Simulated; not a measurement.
# Zn4Sn4, PBEsol: a self-consistent calculation at fixed positions

Program: an electronic-structure code (development build), plane waves with its own PAW datasets. The cell is a known structure type with other elements put in, then strained and with its atoms displaced. It was generated, and needn't be a real material.

## Input

Lengths are in Å, energies in eV and positions fractional. Keys for the starting density, mixing and convergence are left out.

```yaml
crystal:
  lattice:
    - [7.038419, 0.005394, 0.012102]
    - [0.004819, 6.26437, -0.01095]
    - [0.006724, -0.006811, 3.866339]
  atoms:
    - { symbol: Zn, position: [0.178355, 0.006517, 0.263021] }
    - { symbol: Zn, position: [0.837603, 0.940687, 0.696177] }
    - { symbol: Zn, position: [0.726232, 0.545492, 0.725664] }
    - { symbol: Zn, position: [0.30648, 0.533083, 0.206228] }
    - { symbol: Sn, position: [0.613512, 0.164531, 0.324806] }
    - { symbol: Sn, position: [0.422843, 0.837721, 0.712059] }
    - { symbol: Sn, position: [0.107894, 0.256852, 0.690877] }
    - { symbol: Sn, position: [0.875042, 0.680898, 0.26629] }
kpoints:
  mp_grid: { grid: [3, 3, 5], shift: [0.0, 0.0, 0.0] }
magnetization:
  spin_polarized: false
scf:
  occupations: { method: fermi_dirac }
  lower_state_search: "off"
hamiltonian:
  pseudopotentials: { kind: paw }
  xc: pbesol
basis:
  ecutwfc: 420
```

## Result

- Free energy: -36919.1196 eV per cell, -4614.8899 eV per atom (its zero depends on the PAW datasets)
- Energy extrapolated to zero smearing: -36919.0606 eV per cell
- Valence electrons: 104
- k-points at the start of the run: 23
- Spin: not polarised

Electrons near each atom are the smooth valence density's integral over a sphere (radii in Å: Zn 1.40, Sn 1.40). The spheres may overlap, only waves up to 11 Å⁻¹ are summed, and the values aren't ionic charges.

| Atom | Electrons |
|---|---|
| Zn 1 | 11.45 |
| Zn 2 | 11.59 |
| Zn 3 | 11.61 |
| Zn 4 | 11.05 |
| Sn 5 | 12.21 |
| Sn 6 | 12.29 |
| Sn 7 | 12.31 |
| Sn 8 | 12.61 |

Long-wave Fourier components of the smooth valence density, as its integral over the cell times exp(-iG·r), in electrons:

| h k l | d, Å | Re | Im |
|---|---|---|---|
| 1 0 0 | 7.038 | 3.22 | 3.36 |
| 0 1 0 | 6.264 | 6.79 | 7.64 |
| 1 1 0 | 4.683 | -6.32 | -5.35 |
| 1 -1 0 | 4.676 | 9.22 | -1.35 |
| 0 0 1 | 3.866 | -14.1 | -0.09 |
| 2 0 0 | 3.519 | -16.9 | 2.98 |
| 1 0 1 | 3.394 | -12.0 | -5.06 |
| 1 0 -1 | 3.384 | 10.5 | -6.53 |
| 0 1 -1 | 3.295 | -5.12 | 0.37 |
| 0 1 1 | 3.285 | -9.17 | 5.74 |
| 0 2 0 | 3.132 | 8.34 | -8.67 |
| 2 1 0 | 3.070 | -23.7 | -10.0 |
| 2 -1 0 | 3.066 | 40.2 | -2.76 |
| 1 -1 1 | 2.987 | -16.3 | 7.37 |

This state isn't known to be the ground state.
